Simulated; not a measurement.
# Sr2PdCl4, BLYP: a self-consistent calculation at fixed positions

Program: an electronic-structure code (development build), plane waves with its own PAW datasets. The cell is a known structure type with other elements put in, then strained and with its atoms displaced. It was generated, and needn't be a real material.

## Input

Lengths are in Å, energies in eV and positions fractional. Keys for the starting density, mixing and convergence are left out.

```yaml
crystal:
  lattice:
    - [7.420913, 0.098693, -0.038022]
    - [0.098693, 7.198502, -0.081277]
    - [-0.023991, -0.051284, 4.455112]
  atoms:
    - { symbol: Sr, position: [0.990496, 0.497795, 0.495963] }
    - { symbol: Sr, position: [0.510056, 0.003987, 0.49244] }
    - { symbol: Pd, position: [0.000829, 0.000564, 0.000621] }
    - { symbol: Cl, position: [0.234365, 0.215604, 0.027359] }
    - { symbol: Cl, position: [0.761875, 0.222644, 0.993817] }
    - { symbol: Cl, position: [0.789272, 0.783355, 0.000805] }
    - { symbol: Cl, position: [0.22379, 0.785689, 0.002607] }
kpoints:
  mp_grid: { grid: [3, 3, 4], shift: [0.5, 0.0, 0.5] }
magnetization:
  spin_polarized: false
scf:
  occupations: { method: gaussian, width: 0.0545 }
  lower_state_search: "off"
hamiltonian:
  pseudopotentials: { kind: paw }
  xc: blyp
basis:
  ecutwfc: 420
```

## Result

- Free energy: -18448.7989 eV per cell, -2635.5427 eV per atom (its zero depends on the PAW datasets)
- Energy extrapolated to zero smearing: -18448.7937 eV per cell
- Valence electrons: 66
- k-points at the start of the run: 18
- Spin: not polarised

Electrons near each atom are the smooth valence density's integral over a sphere (radii in Å: Sr 1.40, Pd 1.40, Cl 1.28). The spheres may overlap, only waves up to 11 Å⁻¹ are summed, and the values aren't ionic charges.

| Atom | Electrons |
|---|---|
| Sr 1 | 7.85 |
| Sr 2 | 7.86 |
| Pd 3 | 17.64 |
| Cl 4 | 6.26 |
| Cl 5 | 6.26 |
| Cl 6 | 6.32 |
| Cl 7 | 6.31 |

Long-wave Fourier components of the smooth valence density, as its integral over the cell times exp(-iG·r), in electrons:

| h k l | d, Å | Re | Im |
|---|---|---|---|
| 1 0 0 | 7.419 | 20.3 | 0.81 |
| 0 1 0 | 7.195 | 21.7 | -0.42 |
| 1 1 0 | 5.236 | 2.25 | 0.92 |
| 1 -1 0 | 5.097 | 2.01 | -1.71 |
| 0 0 1 | 4.454 | 22.6 | -1.35 |
| 1 0 -1 | 3.836 | 17.2 | -0.79 |
| 0 1 -1 | 3.826 | 17.8 | 0.55 |
| 1 0 1 | 3.802 | 15.1 | -0.79 |
| 0 1 1 | 3.749 | 16.5 | -0.13 |
| 2 0 0 | 3.709 | 7.50 | 0.30 |
| 0 2 0 | 3.598 | 8.14 | 0.11 |
| 1 1 -1 | 3.433 | 24.2 | -0.63 |
| 1 -1 1 | 3.369 | 23.2 | -1.63 |
| 1 1 1 | 3.354 | 23.3 | 1.64 |

This state isn't known to be the ground state.
